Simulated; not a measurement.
# GaBi, HSE06: a self-consistent calculation at fixed positions

Program: an electronic-structure code (development build), plane waves with its own PAW datasets. The cell is a known structure type with other elements put in, at an estimated volume. It was generated, and needn't be a real material.

## Input

Lengths are in Å, energies in eV and positions fractional. Keys for the starting density, mixing and convergence are left out.

```yaml
crystal:
  lattice:
    - [0.0, 2.97835, 2.97835]
    - [2.97835, 0.0, 2.97835]
    - [2.97835, 2.97835, 0.0]
  atoms:
    - { symbol: Ga, position: [0.0, 0.0, 0.0] }
    - { symbol: Bi, position: [0.5, 0.5, 0.5] }
kpoints:
  mp_grid: { grid: [3, 3, 3], shift: [0, 0, 0] }
magnetization:
  spin_polarized: false
scf:
  occupations: { method: fermi_dirac }
hamiltonian:
  pseudopotentials: { kind: paw }
  xc: hse06
basis:
  ecutwfc: 420
```

## Result

The hybrid ran on the mesh above. Its free energy and density were then corrected to a 5×5×5 mesh, by adding the change that a PBE run showed between the two meshes.

- Free energy: -16183.4209 eV per cell, -8091.7105 eV per atom (its zero depends on the PAW datasets)
- Valence electrons: 28
- k-points at the start of the run: 4
- Spin: not polarised

Electrons near each atom are the smooth valence density's integral over a sphere (radii in Å: Ga 1.40, Bi 1.40). The spheres may overlap, only waves up to 11 Å⁻¹ are summed, and the values aren't ionic charges.

| Atom | Electrons |
|---|---|
| Ga 1 | 11.92 |
| Bi 2 | 12.79 |

Long-wave Fourier components of the smooth valence density, as its integral over the cell times exp(-iG·r), in electrons:

| h k l | d, Å | Re | Im |
|---|---|---|---|
| 0 1 0 | 3.439 | 0.71 | 0.00 |
| 1 0 0 | 3.439 | 0.71 | 0.00 |
| 0 0 1 | 3.439 | 0.71 | 0.00 |
| 1 1 1 | 3.439 | 0.71 | 0.00 |
| 0 1 1 | 2.978 | 16.8 | 0.00 |
| 1 0 1 | 2.978 | 16.8 | 0.00 |
| 1 1 0 | 2.978 | 16.8 | 0.00 |
| 1 -1 0 | 2.106 | 12.0 | 0.00 |
| 0 1 -1 | 2.106 | 12.0 | 0.00 |
| 1 0 -1 | 2.106 | 12.0 | 0.00 |
| 1 2 1 | 2.106 | 12.0 | 0.00 |
| 2 1 1 | 2.106 | 12.0 | 0.00 |
| 1 1 2 | 2.106 | 12.0 | 0.00 |
| 0 1 2 | 1.796 | 2.85 | 0.00 |

This state isn't known to be the ground state.
